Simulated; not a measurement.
# Ti6Cr2, a composed functional: a self-consistent calculation at fixed positions

Program: an electronic-structure code (development build), plane waves with its own PAW datasets. The cell is a known structure type with other elements put in, at an estimated volume. It was generated, and needn't be a real material.

## Input

Lengths are in Å, energies in eV and positions fractional. Keys for the starting density, mixing and convergence are left out.

```yaml
crystal:
  lattice:
    - [2.871888, 4.974255, 0.0]
    - [-2.871888, 4.974255, 0.0]
    - [0.0, 0.0, 4.647635]
  atoms:
    - { symbol: Ti, position: [0.8333, 0.3334, 0.25] }
    - { symbol: Ti, position: [0.6666, 0.1667, 0.75] }
    - { symbol: Ti, position: [0.8333, 0.8333, 0.25] }
    - { symbol: Ti, position: [0.1667, 0.6666, 0.75] }
    - { symbol: Ti, position: [0.3334, 0.8333, 0.25] }
    - { symbol: Ti, position: [0.1667, 0.1667, 0.75] }
    - { symbol: Cr, position: [0.3333, 0.3334, 0.25] }
    - { symbol: Cr, position: [0.6666, 0.6667, 0.75] }
kpoints:
  mp_grid: { grid: [4, 4, 4], shift: [0.0, 0.0, 0.5] }
magnetization:
  spin_polarized: false
scf:
  occupations: { method: fermi_dirac }
  lower_state_search: "off"
hamiltonian:
  pseudopotentials: { kind: paw }
  xc: { exchange: { rpw86: 0.24, slater: 0.76 }, correlation: lyp }
basis:
  ecutwfc: 420
```

## Result

- Free energy: -21346.9675 eV per cell, -2668.3709 eV per atom (its zero depends on the PAW datasets)
- Energy extrapolated to zero smearing: -21346.7031 eV per cell
- Valence electrons: 100
- k-points at the start of the run: 14
- Spin: not polarised

Electrons near each atom are the smooth valence density's integral over a sphere (radii in Å: Ti 1.40, Cr 1.40). The spheres may overlap, only waves up to 11 Å⁻¹ are summed, and the values aren't ionic charges.

| Atom | Electrons |
|---|---|
| Ti 1 | 10.97 |
| Ti 2 | 10.97 |
| Ti 3 | 10.97 |
| Ti 4 | 10.97 |
| Ti 5 | 10.97 |
| Ti 6 | 10.97 |
| Cr 7 | 13.33 |
| Cr 8 | 13.33 |

Long-wave Fourier components of the smooth valence density, as its integral over the cell times exp(-iG·r), in electrons:

| h k l | d, Å | Re | Im |
|---|---|---|---|
| 0 1 0 | 4.974 | -2.17 | 0.00 |
| 1 0 0 | 4.974 | -2.17 | 0.00 |
| 1 1 0 | 4.974 | -2.17 | 0.00 |
| 0 1 1 | 3.396 | -3.70 | 0.01 |
| 0 1 -1 | 3.396 | 3.70 | -0.01 |
| 1 0 1 | 3.396 | -3.70 | -0.01 |
| 1 0 -1 | 3.396 | 3.70 | 0.01 |
| 1 1 1 | 3.396 | 3.70 | 0.00 |
| 1 1 -1 | 3.396 | -3.70 | 0.00 |
| 1 -1 0 | 2.872 | 4.18 | 0.01 |
| 1 2 0 | 2.872 | 4.18 | -0.01 |
| 2 1 0 | 2.872 | 4.18 | 0.01 |
| 0 2 0 | 2.487 | -26.6 | 0.01 |
| 2 0 0 | 2.487 | -26.6 | -0.01 |

This state isn't known to be the ground state.
